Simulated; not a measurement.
# C2B4Tb2Ni4, PBE: a self-consistent calculation at fixed positions

Program: an electronic-structure code (development build), plane waves with its own PAW datasets. The cell is disordered. It was generated, and needn't be a real material.

## Input

Lengths are in Å, energies in eV and positions fractional. Keys for the starting density, mixing and convergence are left out.

```yaml
crystal:
  lattice:
    - [4.083025, -0.680289, 3.738564]
    - [0.869288, 5.305864, -0.352943]
    - [-1.524588, 0.221053, 5.181085]
  atoms:
    - { symbol: C, position: [0.081636, 0.252181, 0.906306] }
    - { symbol: C, position: [0.625521, 0.452633, 0.383944] }
    - { symbol: B, position: [0.323454, 0.486374, 0.695722] }
    - { symbol: B, position: [0.547466, 0.16985, 0.567907] }
    - { symbol: B, position: [0.263702, 0.154312, 0.08609] }
    - { symbol: B, position: [0.687591, 0.809553, 0.594172] }
    - { symbol: Tb, position: [0.698669, 0.437892, 0.877686] }
    - { symbol: Tb, position: [0.100561, 0.584792, 0.272049] }
    - { symbol: Ni, position: [0.278681, 0.869541, 0.796231] }
    - { symbol: Ni, position: [0.877339, 0.010637, 0.210669] }
    - { symbol: Ni, position: [0.594152, 0.940106, 0.99737] }
    - { symbol: Ni, position: [0.012189, 0.017913, 0.604069] }
kpoints:
  mp_grid: { grid: [4, 4, 4], shift: [0.0, 0.0, 0.0] }
magnetization:
  spin_polarized: false
scf:
  occupations: { method: fermi_dirac }
  lower_state_search: "off"
hamiltonian:
  pseudopotentials: { kind: paw }
  xc: pbe
basis:
  ecutwfc: 420
```

## Result

- Free energy: -44357.2613 eV per cell, -3696.4384 eV per atom (its zero depends on the PAW datasets)
- Energy extrapolated to zero smearing: -44356.4751 eV per cell
- Valence electrons: 130
- k-points at the start of the run: 36
- Spin: not polarised

Electrons near each atom are the smooth valence density's integral over a sphere (radii in Å: C 1.06, B 1.15, Tb 1.40, Ni 1.38). The spheres may overlap, only waves up to 11 Å⁻¹ are summed, and the values aren't ionic charges.

| Atom | Electrons |
|---|---|
| C 1 | 3.75 |
| C 2 | 3.59 |
| B 3 | 2.79 |
| B 4 | 2.70 |
| B 5 | 2.88 |
| B 6 | 2.80 |
| Tb 7 | 17.10 |
| Tb 8 | 17.04 |
| Ni 9 | 18.15 |
| Ni 10 | 18.05 |
| Ni 11 | 17.90 |
| Ni 12 | 17.80 |

Long-wave Fourier components of the smooth valence density, as its integral over the cell times exp(-iG·r), in electrons:

| h k l | d, Å | Re | Im |
|---|---|---|---|
| 0 1 0 | 5.375 | 28.3 | 10.7 |
| 1 0 0 | 5.032 | 15.3 | 7.95 |
| 0 0 1 | 4.870 | 18.3 | 7.94 |
| 1 0 1 | 4.632 | -13.0 | -5.63 |
| 0 1 -1 | 3.709 | 3.48 | -5.64 |
| 1 -1 0 | 3.708 | -5.46 | 4.00 |
| 1 1 0 | 3.640 | 21.6 | -1.03 |
| 1 -1 1 | 3.633 | 3.98 | 4.87 |
| 0 1 1 | 3.517 | 3.04 | 9.67 |
| 1 1 1 | 3.397 | 21.9 | 6.97 |
| 1 0 -1 | 2.928 | -28.9 | 25.7 |
| 2 0 1 | 2.773 | -11.9 | -21.1 |
| 1 0 2 | 2.692 | -21.2 | -1.24 |
| 0 2 0 | 2.687 | 45.2 | 15.5 |

This state isn't known to be the ground state.
